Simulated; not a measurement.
# AlMg4Si3, a composed functional: a self-consistent calculation at fixed positions

Program: an electronic-structure code (development build), plane waves with its own PAW datasets. The cell is a known structure type with other elements put in, then strained and with its atoms displaced. It was generated, and needn't be a real material.

## Input

Lengths are in Å, energies in eV and positions fractional. Keys for the starting density, mixing and convergence are left out.

```yaml
crystal:
  lattice:
    - [4.247574, 0.123949, -0.039933]
    - [0.123949, 4.480193, 0.025311]
    - [-0.074601, 0.047286, 8.004455]
  atoms:
    - { symbol: Al, position: [0.930559, 0.938713, 0.018358] }
    - { symbol: Mg, position: [0.974841, 0.502813, 0.306899] }
    - { symbol: Mg, position: [0.565287, 0.002673, 0.30078] }
    - { symbol: Mg, position: [0.030582, 0.46326, 0.677053] }
    - { symbol: Mg, position: [0.50958, 0.997549, 0.693936] }
    - { symbol: Si, position: [0.078361, 0.987498, 0.500643] }
    - { symbol: Si, position: [0.504596, 0.50301, 0.109006] }
    - { symbol: Si, position: [0.5097, 0.484918, 0.814528] }
kpoints:
  mp_grid: { grid: [4, 4, 3], shift: [0.5, 0.0, 0.0] }
magnetization:
  spin_polarized: false
scf:
  occupations: { method: fermi_dirac, width: 0.0213 }
  lower_state_search: "off"
hamiltonian:
  pseudopotentials: { kind: paw }
  xc: { exchange: { rpbe: 0.49, pbe: 0.51 }, correlation: vwn5 }
basis:
  ecutwfc: 420
```

## Result

- Free energy: -10255.4656 eV per cell, -1281.9332 eV per atom (its zero depends on the PAW datasets)
- Energy extrapolated to zero smearing: -10255.4630 eV per cell
- Valence electrons: 55
- k-points at the start of the run: 24
- Spin: not polarised

Electrons near each atom are the smooth valence density's integral over a sphere (radii in Å: Al 1.40, Mg 1.40, Si 1.40). The spheres may overlap, only waves up to 11 Å⁻¹ are summed, and the values aren't ionic charges.

| Atom | Electrons |
|---|---|
| Al 1 | 1.79 |
| Mg 2 | 9.10 |
| Mg 3 | 9.12 |
| Mg 4 | 9.32 |
| Mg 5 | 9.32 |
| Si 6 | 3.54 |
| Si 7 | 3.38 |
| Si 8 | 3.65 |

Long-wave Fourier components of the smooth valence density, as its integral over the cell times exp(-iG·r), in electrons:

| h k l | d, Å | Re | Im |
|---|---|---|---|
| 0 0 1 | 8.003 | -10.6 | 0.28 |
| 0 1 0 | 4.474 | -0.72 | -1.23 |
| 1 0 0 | 4.242 | -0.78 | 3.12 |
| 0 0 2 | 4.002 | -21.3 | -2.39 |
| 0 1 1 | 3.926 | -0.66 | 0.62 |
| 0 1 -1 | 3.885 | -4.20 | 1.29 |
| 1 0 -1 | 3.778 | -9.18 | 2.15 |
| 1 0 1 | 3.719 | 0.92 | -1.00 |
| 1 1 0 | 3.170 | -24.1 | 1.92 |
| 0 1 2 | 3.001 | -0.24 | 1.90 |
| 1 -1 0 | 2.994 | -23.4 | 4.15 |
| 0 1 -2 | 2.965 | 1.78 | 0.61 |
| 1 1 -1 | 2.953 | 8.74 | 0.23 |
| 1 1 1 | 2.942 | 12.3 | 0.21 |

This state isn't known to be the ground state.
